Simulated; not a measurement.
# I3Pd, a composed functional: a self-consistent calculation at fixed positions

Program: an electronic-structure code (development build), plane waves with its own PAW datasets. The cell is a known structure type with other elements put in, at an estimated volume. It was generated, and needn't be a real material.

## Input

Lengths are in Å, energies in eV and positions fractional. Keys for the starting density, mixing and convergence are left out.

```yaml
crystal:
  lattice:
    - [5.14198557, 0.0, 0.0]
    - [0.0, 5.14198557, 0.0]
    - [0.0, 0.0, 5.08913296]
  atoms:
    - { symbol: I, position: [0.0, 0.5, 0.5] }
    - { symbol: I, position: [0.5, 0.0, 0.5] }
    - { symbol: I, position: [0.5, 0.5, 0.0] }
    - { symbol: Pd, position: [0.0, 0.0, 0.0] }
kpoints:
  mp_grid: { grid: [2, 2, 3], shift: [0, 0, 0] }
magnetization:
  spin_polarized: false
scf:
  occupations: { method: fermi_dirac }
hamiltonian:
  pseudopotentials: { kind: paw }
  xc:
    exchange: pbe
    correlation: pbe
    exx: [{ coeff: 0.203, omega: 1.022 }, { coeff: 0.054 }]
basis:
  ecutwfc: 420
```

## Result

The hybrid ran on the mesh above. Its free energy and density were then corrected to a 4×4×4 mesh, by adding the change that a PBE run showed between the two meshes.

- Free energy: -29519.9365 eV per cell, -7379.9841 eV per atom (its zero depends on the PAW datasets)
- Valence electrons: 69
- k-points at the start of the run: 6
- Spin: not polarised

Electrons near each atom are the smooth valence density's integral over a sphere (radii in Å: I 1.40, Pd 1.40). The spheres may overlap, only waves up to 11 Å⁻¹ are summed, and the values aren't ionic charges.

| Atom | Electrons |
|---|---|
| I 1 | 14.91 |
| I 2 | 14.91 |
| I 3 | 14.91 |
| Pd 4 | 16.83 |

Long-wave Fourier components of the smooth valence density, as its integral over the cell times exp(-iG·r), in electrons:

| h k l | d, Å | Re | Im |
|---|---|---|---|
| 0 1 0 | 5.142 | 1.44 | 0.00 |
| 1 0 0 | 5.142 | 1.44 | 0.00 |
| 0 0 1 | 5.089 | 1.43 | 0.00 |
| 1 1 0 | 3.636 | 1.64 | 0.00 |
| 1 -1 0 | 3.636 | 1.64 | 0.00 |
| 0 1 1 | 3.617 | 1.64 | 0.00 |
| 0 1 -1 | 3.617 | 1.64 | 0.00 |
| 1 0 1 | 3.617 | 1.64 | 0.00 |
| 1 0 -1 | 3.617 | 1.64 | 0.00 |
| 1 1 1 | 2.958 | 41.3 | 0.00 |
| 1 1 -1 | 2.958 | 41.3 | 0.00 |
| 1 -1 1 | 2.958 | 41.3 | 0.00 |
| 1 -1 -1 | 2.958 | 41.3 | 0.00 |
| 0 2 0 | 2.571 | 36.3 | 0.00 |

This state isn't known to be the ground state.
